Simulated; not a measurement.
# SnTiCo2, PBE: a self-consistent calculation at fixed positions

Program: an electronic-structure code (development build), plane waves with its own PAW datasets. The cell is strained, with displaced atoms. It was generated, and needn't be a real material.

## Input

Lengths are in Å, energies in eV and positions fractional. Keys for the starting density, mixing and convergence are left out.

```yaml
crystal:
  lattice:
    - [0.046996, 3.177891, 3.078273]
    - [3.12218, 0.001161, 3.124108]
    - [3.015367, 3.116913, 0.107974]
  atoms:
    - { symbol: Sn, position: [0.006463, 0.020714, 0.951651] }
    - { symbol: Ti, position: [0.475235, 0.492556, 0.516326] }
    - { symbol: Co, position: [0.210341, 0.18977, 0.309899] }
    - { symbol: Co, position: [0.760359, 0.693236, 0.735639] }
kpoints:
  mp_grid: { grid: [5, 5, 5], shift: [0.0, 0.5, 0.0] }
magnetization:
  spin_polarized: false
scf:
  occupations: { method: fermi_dirac }
  lower_state_search: "off"
hamiltonian:
  pseudopotentials: { kind: paw }
  xc: pbe
basis:
  ecutwfc: 420
```

## Result

- Free energy: -18776.5105 eV per cell, -4694.1276 eV per atom (its zero depends on the PAW datasets)
- Energy extrapolated to zero smearing: -18776.4314 eV per cell
- Valence electrons: 60
- k-points at the start of the run: 63
- Spin: not polarised

Electrons near each atom are the smooth valence density's integral over a sphere (radii in Å: Sn 1.40, Ti 1.40, Co 1.39). The spheres may overlap, only waves up to 11 Å⁻¹ are summed, and the values aren't ionic charges.

| Atom | Electrons |
|---|---|
| Sn 1 | 12.69 |
| Ti 2 | 11.00 |
| Co 3 | 16.99 |
| Co 4 | 16.85 |

Long-wave Fourier components of the smooth valence density, as the integral over the cell of the density times exp(-iG·r), in electrons:

| h k l | d, Å | Re | Im |
|---|---|---|---|
| 1 1 1 | 3.616 | 2.78 | 1.00 |
| 0 1 0 | 3.614 | 1.30 | -1.50 |
| 1 0 0 | 3.538 | 5.46 | -1.27 |
| 0 0 1 | 3.447 | -5.57 | 4.45 |
| 1 0 1 | 3.146 | -10.1 | 3.98 |
| 1 1 0 | 3.044 | -7.14 | -11.2 |
| 0 1 1 | 3.042 | -8.75 | -4.54 |
| 2 1 1 | 2.211 | 30.1 | 10.1 |
| 1 -1 0 | 2.209 | 31.0 | -4.48 |
| 1 2 1 | 2.208 | 27.3 | 13.9 |
| 1 1 2 | 2.165 | 29.7 | 5.76 |
| 0 1 -1 | 2.165 | 27.7 | 8.08 |
| 1 0 -1 | 2.099 | 28.0 | 3.73 |
| 2 0 1 | 1.898 | -1.05 | 0.11 |

This state isn't known to be the ground state. Spin polarisation was switched off, and a magnetic state may lie much lower.
